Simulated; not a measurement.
# NaHoS2, PBE +U: a self-consistent calculation at fixed positions

Program: an electronic-structure code (development build), plane waves with its own PAW datasets. The cell is a known structure type with other elements put in, then strained and with its atoms displaced. It was generated, and needn't be a real material.

## Input

Lengths are in Å, energies in eV and positions fractional. Keys for the starting density, mixing and convergence are left out.

```yaml
crystal:
  lattice:
    - [3.749152, -0.061357, 0.053583]
    - [-1.927712, 3.383068, 0.029826]
    - [-1.794835, 1.267042, 6.922222]
  atoms:
    - { symbol: Na, position: [0.001995, 0.086051, 0.982739] }
    - { symbol: Ho, position: [0.422873, 0.44392, 0.489963] }
    - { symbol: S, position: [0.320132, 0.834571, 0.766856] }
    - { symbol: S, position: [0.749956, 0.19022, 0.317546] }
kpoints:
  mp_grid: { grid: [6, 6, 3], shift: [0.0, 0.5, 0.0] }
magnetization:
  spin_polarized: true
scf:
  occupations: { method: fermi_dirac }
hamiltonian:
  pseudopotentials: { kind: paw }
  xc: pbe
  hubbard:
    projectors: all-electron-ortho-atomic
    sites:
      - { species: Ho, l: f, u_eff: 3.67 }
      - { species: S, l: p, u_eff: 0.0 }
    v: [{ species: [Ho, S], l: [f, p], v: 1.43, r_cut: 2.834 }]
basis:
  ecutwfc: 420
```

## Result

- Free energy: -14615.4756 eV per cell, -3653.8689 eV per atom (its zero depends on the PAW datasets)
- Energy extrapolated to zero smearing: -14615.4753 eV per cell
- Valence electrons: 42
- k-points at the start of the run: 54
- Spin: collinear
- Total spin moment of the cell: about 4.0 μB

Electrons near each atom are the smooth valence density's integral over a sphere (radii in Å: Na 1.40, Ho 1.40, S 1.32). The spheres may overlap, only waves up to 11 Å⁻¹ are summed, and the values aren't ionic charges. The spin moments are the program's own, from other spheres that don't overlap.

| Atom | Electrons | Spin moment, μB |
|---|---|---|
| Na 1 | 8.36 | 0.00 |
| Ho 2 | 19.03 | 3.87 |
| S 3 | 5.39 | 0.02 |
| S 4 | 5.61 | 0.01 |

Long-wave Fourier components of the smooth valence density, as the integral over the cell of the density times exp(-iG·r), in electrons:

| h k l | d, Å | Re | Im |
|---|---|---|---|
| 0 0 1 | 6.925 | -12.2 | 0.26 |
| 0 0 2 | 3.462 | 15.9 | 6.65 |
| 0 1 0 | 3.289 | -4.68 | -8.73 |
| 1 -1 -1 | 3.271 | -8.37 | 1.75 |
| 0 1 1 | 3.221 | 13.6 | 4.83 |
| 1 0 0 | 3.207 | -6.85 | -6.33 |
| 1 -1 0 | 3.167 | 14.0 | 6.11 |
| 1 0 -1 | 3.044 | 13.9 | 4.53 |
| 1 0 1 | 2.793 | 21.5 | 5.02 |
| 1 -1 -2 | 2.784 | 23.3 | 3.84 |
| 0 1 -1 | 2.771 | 20.9 | 0.45 |
| 0 1 2 | 2.653 | -5.33 | -7.38 |
| 1 -1 1 | 2.603 | -5.33 | 0.77 |
| 1 0 -2 | 2.498 | -3.16 | -4.96 |

This state isn't known to be the ground state. An open f shell has many self-consistent states, and a run often ends in a higher one.
